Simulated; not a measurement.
# Ni6Ta2, a composed functional: a self-consistent calculation at fixed positions

Program: an electronic-structure code (development build), plane waves with its own PAW datasets. The cell is a known structure type with other elements put in, then strained and with its atoms displaced. It was generated, and needn't be a real material.

## Input

Lengths are in Å, energies in eV and positions fractional. Keys for the starting density, mixing and convergence are left out.

```yaml
crystal:
  lattice:
    - [5.049159, 0.004116, -0.006122]
    - [0.003437, 4.215623, -0.00175]
    - [-0.005377, -0.001841, 4.433653]
  atoms:
    - { symbol: Ni, position: [0.263271, 0.02955, 0.156139] }
    - { symbol: Ni, position: [0.743332, 0.004522, 0.151906] }
    - { symbol: Ni, position: [0.754726, 0.501887, 0.84362] }
    - { symbol: Ni, position: [0.281152, 0.501985, 0.848611] }
    - { symbol: Ni, position: [0.999786, 0.499743, 0.336423] }
    - { symbol: Ni, position: [0.505945, 0.003712, 0.66507] }
    - { symbol: Ta, position: [0.009944, 0.975429, 0.657186] }
    - { symbol: Ta, position: [0.480888, 0.499519, 0.347808] }
kpoints:
  mp_grid: { grid: [4, 4, 4], shift: [0.0, 0.0, 0.5] }
magnetization:
  spin_polarized: false
scf:
  occupations: { method: fermi_dirac, width: 0.0329 }
  lower_state_search: "off"
hamiltonian:
  pseudopotentials: { kind: paw }
  xc: { exchange: r2scan, correlation: pbe }
basis:
  ecutwfc: 500
```

## Result

- Free energy: -54954.4802 eV per cell, -6869.3100 eV per atom (its zero depends on the PAW datasets)
- Energy extrapolated to zero smearing: -54954.4724 eV per cell
- Valence electrons: 134
- k-points at the start of the run: 32
- Spin: not polarised

Electrons near each atom are the smooth valence density's integral over a sphere (radii in Å: Ni 1.38, Ta 1.40). The spheres may overlap, only waves up to 11 Å⁻¹ are summed, and the values aren't ionic charges.

| Atom | Electrons |
|---|---|
| Ni 1 | 18.26 |
| Ni 2 | 18.14 |
| Ni 3 | 18.16 |
| Ni 4 | 18.29 |
| Ni 5 | 18.20 |
| Ni 6 | 18.29 |
| Ta 7 | 11.47 |
| Ta 8 | 11.62 |

Long-wave Fourier components of the smooth valence density, as its integral over the cell times exp(-iG·r), in electrons:

| h k l | d, Å | Re | Im |
|---|---|---|---|
| 1 0 0 | 5.049 | -4.64 | -0.85 |
| 0 0 1 | 4.434 | 9.08 | 0.21 |
| 0 1 0 | 4.216 | -0.39 | -1.96 |
| 1 0 -1 | 3.336 | -0.89 | 13.5 |
| 1 0 1 | 3.328 | -3.79 | -12.3 |
| 1 1 0 | 3.239 | -15.7 | 2.59 |
| 1 -1 0 | 3.233 | -11.4 | -0.70 |
| 0 1 -1 | 3.056 | 3.53 | 8.75 |
| 0 1 1 | 3.054 | -3.16 | -12.4 |
| 1 1 -1 | 2.618 | 6.06 | -5.04 |
| 1 -1 -1 | 2.614 | 6.81 | -0.59 |
| 1 1 1 | 2.612 | 6.26 | 4.36 |
| 1 -1 1 | 2.611 | 10.0 | 1.99 |
| 2 0 0 | 2.525 | -13.4 | 6.20 |

This state isn't known to be the ground state.
